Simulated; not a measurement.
# P2Fe2Se6, BLYP: a self-consistent calculation at fixed positions

Program: an electronic-structure code (development build), plane waves with its own PAW datasets. The cell matches entry 1527653 of the Crystallography Open Database, at 0.993 times its volume per atom.

## Input

Lengths are in Å, energies in eV and positions fractional. Keys for the starting density, mixing and convergence are left out.

```yaml
crystal:
  lattice:
    - [6.251017, 0.0, 0.0]
    - [-3.125509, 5.41354, 0.0]
    - [-3.125509, 1.804513, 6.585269]
  atoms:
    - { symbol: P, position: [0.5569, 0.4431, 0.6707] }
    - { symbol: Fe, position: [0.8313, 0.1687, 0.4939] }
    - { symbol: Fe, position: [0.1658, 0.8342, 0.4974] }
    - { symbol: Se, position: [0.5697, 0.0582, 0.7438] }
    - { symbol: Se, position: [0.9418, 0.7677, 0.7438] }
    - { symbol: Se, position: [0.2323, 0.4303, 0.7438] }
    - { symbol: P, position: [0.4437, 0.5563, 0.3311] }
    - { symbol: Se, position: [0.4115, 0.917, 0.24] }
    - { symbol: Se, position: [0.083, 0.2545, 0.24] }
    - { symbol: Se, position: [0.7455, 0.5885, 0.24] }
kpoints:
  mp_grid: { grid: [4, 4, 3], shift: [0.0, 0.0, 0.5] }
magnetization:
  spin_polarized: false
scf:
  occupations: { method: fermi_dirac, width: 0.0979 }
  lower_state_search: "off"
hamiltonian:
  pseudopotentials: { kind: paw }
  xc: blyp
basis:
  ecutwfc: 420
```

## Result

- Free energy: -43376.5618 eV per cell, -4337.6562 eV per atom (its zero depends on the PAW datasets)
- Energy extrapolated to zero smearing: -43376.4749 eV per cell
- Valence electrons: 138
- k-points at the start of the run: 26
- Spin: not polarised

Electrons near each atom are the smooth valence density's integral over a sphere (radii in Å: P 1.39, Fe 1.40, Se 1.40). The spheres may overlap, only waves up to 11 Å⁻¹ are summed, and the values aren't ionic charges.

| Atom | Electrons |
|---|---|
| P 1 | 4.88 |
| Fe 2 | 15.31 |
| Fe 3 | 15.44 |
| Se 4 | 15.01 |
| Se 5 | 15.01 |
| Se 6 | 15.01 |
| P 7 | 5.27 |
| Se 8 | 15.10 |
| Se 9 | 15.10 |
| Se 10 | 15.10 |

Long-wave Fourier components of the smooth valence density, as the integral over the cell of the density times exp(-iG·r), in electrons:

| h k l | d, Å | Re | Im |
|---|---|---|---|
| 0 0 1 | 6.585 | -32.3 | -0.76 |
| 0 1 0 | 5.221 | 9.40 | 3.17 |
| 1 0 0 | 5.221 | 9.40 | -3.17 |
| 1 -1 -1 | 5.221 | 9.40 | 3.17 |
| 0 1 1 | 4.747 | -11.7 | 1.67 |
| 1 -1 0 | 4.747 | -11.7 | 1.67 |
| 1 0 -1 | 4.747 | -11.7 | -1.67 |
| 0 1 -1 | 3.649 | -9.35 | -1.47 |
| 1 0 1 | 3.649 | -9.35 | 1.47 |
| 1 -1 -2 | 3.649 | -9.35 | -1.47 |
| 0 0 2 | 3.293 | -46.4 | -5.69 |
| 1 -1 1 | 3.192 | 11.8 | -2.23 |
| 0 1 2 | 3.192 | 11.8 | -2.23 |
| 1 0 -2 | 3.192 | 11.8 | 2.23 |

This state isn't known to be the ground state. Spin polarisation was switched off, and a magnetic state may lie much lower.
